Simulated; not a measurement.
# Pt4P8, PBEsol with spin-orbit coupling: a self-consistent calculation at fixed positions

Program: an electronic-structure code (development build), plane waves with its own PAW datasets. The cell is strained, with displaced atoms. It was generated, and needn't be a real material.

## Input

Lengths are in Å, energies in eV and positions fractional. Keys for the starting density, mixing and convergence are left out.

```yaml
crystal:
  lattice:
    - [5.736513, -0.012521, 0.00413]
    - [-0.012521, 5.711085, 0.000243]
    - [0.00413, 0.000243, 5.710881]
  atoms:
    - { symbol: Pt, position: [0.016092, 0.966822, 0.028377] }
    - { symbol: Pt, position: [0.488526, 0.992135, 0.509425] }
    - { symbol: Pt, position: [0.525422, 0.464202, 0.020958] }
    - { symbol: Pt, position: [0.059762, 0.480146, 0.515719] }
    - { symbol: P, position: [0.411432, 0.399795, 0.362794] }
    - { symbol: P, position: [0.108745, 0.604355, 0.910358] }
    - { symbol: P, position: [0.899929, 0.090129, 0.605096] }
    - { symbol: P, position: [0.570487, 0.909369, 0.08046] }
    - { symbol: P, position: [0.610284, 0.630687, 0.611554] }
    - { symbol: P, position: [0.877126, 0.34532, 0.111488] }
    - { symbol: P, position: [0.099043, 0.885701, 0.365899] }
    - { symbol: P, position: [0.385268, 0.090832, 0.882631] }
kpoints:
  mp_grid: { grid: [3, 3, 3], shift: [0.0, 0.5, 0.0] }
magnetization:
  noncollinear: true
  spin_orbit: true
scf:
  occupations: { method: gaussian, width: 0.2122 }
hamiltonian:
  pseudopotentials: { kind: paw_fr }
  xc: pbesol
basis:
  ecutwfc: 420
```

## Result

- Free energy: -55595.3409 eV per cell, -4632.9451 eV per atom (its zero depends on the PAW datasets)
- Energy extrapolated to zero smearing: -55595.3385 eV per cell
- Valence electrons: 112
- k-points at the start of the run: 14
- Spin: spinor wavefunctions, with every site's spin moment under 0.01 μB

Electrons near each atom are the smooth valence density's integral over a sphere (radii in Å: Pt 1.40, P 1.39). The spheres may overlap, only waves up to 11 Å⁻¹ are summed, and the values aren't ionic charges.

| Atom | Electrons |
|---|---|
| Pt 1 | 17.69 |
| Pt 2 | 17.38 |
| Pt 3 | 17.56 |
| Pt 4 | 17.24 |
| P 5 | 5.44 |
| P 6 | 4.91 |
| P 7 | 4.78 |
| P 8 | 5.04 |
| P 9 | 4.76 |
| P 10 | 5.01 |
| P 11 | 5.52 |
| P 12 | 5.47 |

Long-wave Fourier components of the smooth valence density, as its integral over the cell times exp(-iG·r), in electrons:

| h k l | d, Å | Re | Im |
|---|---|---|---|
| 1 0 0 | 5.737 | -1.51 | -6.10 |
| 0 1 0 | 5.711 | 1.69 | -1.24 |
| 0 0 1 | 5.711 | 0.92 | -2.95 |
| 1 -1 0 | 4.056 | -0.56 | -2.67 |
| 1 0 1 | 4.050 | 0.51 | 5.31 |
| 1 0 -1 | 4.044 | 0.30 | 6.15 |
| 1 1 0 | 4.038 | 1.42 | 3.45 |
| 0 1 1 | 4.038 | -0.47 | -0.39 |
| 0 1 -1 | 4.038 | 0.93 | 0.61 |
| 1 -1 1 | 3.308 | 32.7 | -18.0 |
| 1 -1 -1 | 3.305 | 37.4 | -8.14 |
| 1 1 1 | 3.299 | 39.4 | -6.80 |
| 1 1 -1 | 3.296 | 38.0 | 7.36 |
| 2 0 0 | 2.868 | 41.3 | -10.7 |

This state isn't known to be the ground state.
